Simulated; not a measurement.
# F6VHf, PBE: a self-consistent calculation at fixed positions

Program: an electronic-structure code (development build), plane waves with its own PAW datasets. The cell is strained, with displaced atoms. It was generated, and needn't be a real material.

## Input

Lengths are in Å, energies in eV and positions fractional. Keys for the starting density, mixing and convergence are left out.

```yaml
crystal:
  lattice:
    - [-0.002481, 3.931388, 3.927747]
    - [3.930256, 0.001844, 3.923422]
    - [3.930718, 3.927526, 0.001381]
  atoms:
    - { symbol: F, position: [0.253171, 0.287552, 0.732789] }
    - { symbol: F, position: [0.781363, 0.749918, 0.228107] }
    - { symbol: F, position: [0.774549, 0.24113, 0.239061] }
    - { symbol: F, position: [0.250826, 0.761484, 0.750717] }
    - { symbol: F, position: [0.220948, 0.749362, 0.281146] }
    - { symbol: F, position: [0.744566, 0.24986, 0.742732] }
    - { symbol: V, position: [0.505438, 0.554951, 0.476175] }
    - { symbol: Hf, position: [0.011173, 0.004589, 0.993425] }
kpoints:
  mp_grid: { grid: [4, 4, 4], shift: [0.5, 0.5, 0.5] }
magnetization:
  spin_polarized: false
scf:
  occupations: { method: fermi_dirac }
  lower_state_search: "off"
hamiltonian:
  pseudopotentials: { kind: paw }
  xc: pbe
basis:
  ecutwfc: 420
```

## Result

- Free energy: -23490.9220 eV per cell, -2936.3653 eV per atom (its zero depends on the PAW datasets)
- Energy extrapolated to zero smearing: -23490.7553 eV per cell
- Valence electrons: 81
- k-points at the start of the run: 32
- Spin: not polarised

Electrons near each atom are the smooth valence density's integral over a sphere (radii in Å: F 0.96, V 1.40, Hf 1.40). The spheres may overlap, only waves up to 11 Å⁻¹ are summed, and the values aren't ionic charges.

| Atom | Electrons |
|---|---|
| F 1 | 6.75 |
| F 2 | 6.85 |
| F 3 | 6.80 |
| F 4 | 6.84 |
| F 5 | 6.81 |
| F 6 | 6.77 |
| V 7 | 12.91 |
| Hf 8 | 24.96 |

Long-wave Fourier components of the smooth valence density, as its integral over the cell times exp(-iG·r), in electrons:

| h k l | d, Å | Re | Im |
|---|---|---|---|
| 1 0 0 | 4.540 | 13.7 | -1.22 |
| 1 1 1 | 4.536 | 10.2 | 1.10 |
| 0 0 1 | 4.534 | 9.97 | -0.47 |
| 0 1 0 | 4.534 | 10.7 | 2.94 |
| 0 1 1 | 3.932 | 41.5 | -2.77 |
| 1 0 1 | 3.929 | 41.7 | -0.27 |
| 1 1 0 | 3.925 | 41.2 | -2.51 |
| 1 -1 0 | 2.780 | 13.5 | 1.50 |
| 1 0 -1 | 2.779 | 13.8 | 2.16 |
| 2 1 1 | 2.779 | 13.8 | -4.92 |
| 1 1 2 | 2.778 | 14.0 | -0.05 |
| 1 2 1 | 2.777 | 12.9 | -2.41 |
| 0 1 -1 | 2.775 | 13.3 | -3.67 |
| 1 -1 -1 | 2.372 | 9.80 | -2.07 |

This state isn't known to be the ground state.
